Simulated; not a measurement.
# Ir2O4, r2SCAN with spin-orbit coupling: a self-consistent calculation at fixed positions

Program: an electronic-structure code (development build), plane waves with its own PAW datasets. The cell is strained, with displaced atoms. It was generated, and needn't be a real material.

## Input

Lengths are in Å, energies in eV and positions fractional. Keys for the starting density, mixing and convergence are left out.

```yaml
crystal:
  lattice:
    - [4.529049, 0.168532, 0.074828]
    - [0.168532, 4.35472, 0.057649]
    - [0.052329, 0.040316, 3.076978]
  atoms:
    - { symbol: Ir, position: [0.993926, 0.03827, 0.975659], spin: 1, spin_axis: [0.017, 0.0131, 0.99977] }
    - { symbol: Ir, position: [0.504249, 0.533503, 0.484739], spin: 1, spin_axis: [0.017, 0.0131, 0.99977] }
    - { symbol: O, position: [0.284141, 0.270891, 0.022734] }
    - { symbol: O, position: [0.201841, 0.82839, 0.481963] }
    - { symbol: O, position: [0.699321, 0.667466, 0.000357] }
    - { symbol: O, position: [0.800831, 0.244004, 0.435066] }
kpoints:
  mp_grid: { grid: [4, 4, 6], shift: [0.0, 0.5, 0.0] }
magnetization:
  noncollinear: true
  spin_orbit: true
scf:
  occupations: { method: fermi_dirac }
hamiltonian:
  pseudopotentials: { kind: paw_fr }
  xc: r2scan
basis:
  ecutwfc: 500
```

## Result

- Free energy: -26114.2920 eV per cell, -4352.3820 eV per atom (its zero depends on the PAW datasets)
- Energy extrapolated to zero smearing: -26114.2549 eV per cell
- Valence electrons: 58
- k-points at the start of the run: 96
- Spin: spinor wavefunctions, with every site's spin moment under 0.01 μB

Electrons near each atom are the smooth valence density's integral over a sphere (radii in Å: Ir 1.40, O 0.95). The spheres may overlap, only waves up to 11 Å⁻¹ are summed, and the values aren't ionic charges.

| Atom | Electrons |
|---|---|
| Ir 1 | 17.06 |
| Ir 2 | 17.26 |
| O 3 | 5.90 |
| O 4 | 5.94 |
| O 5 | 5.89 |
| O 6 | 6.01 |

Long-wave Fourier components of the smooth valence density, as the integral over the cell of the density times exp(-iG·r), in electrons:

| h k l | d, Å | Re | Im |
|---|---|---|---|
| 1 0 0 | 4.517 | 0.44 | 0.65 |
| 0 1 0 | 4.345 | -0.68 | -1.64 |
| 1 1 0 | 3.256 | 21.9 | -8.59 |
| 0 0 1 | 3.075 | 0.33 | -2.35 |
| 1 -1 0 | 3.020 | 20.6 | 1.61 |
| 1 0 1 | 2.581 | 12.7 | 1.91 |
| 0 1 1 | 2.539 | 10.2 | -2.15 |
| 1 0 -1 | 2.505 | 11.3 | -1.18 |
| 0 1 -1 | 2.481 | 12.3 | -5.54 |
| 1 1 1 | 2.283 | -12.5 | -0.49 |
| 2 0 0 | 2.259 | 2.38 | -0.36 |
| 1 1 -1 | 2.191 | -11.5 | 1.15 |
| 0 2 0 | 2.172 | 1.72 | -5.26 |
| 1 -1 1 | 2.159 | 11.4 | 2.27 |

This state isn't known to be the ground state.
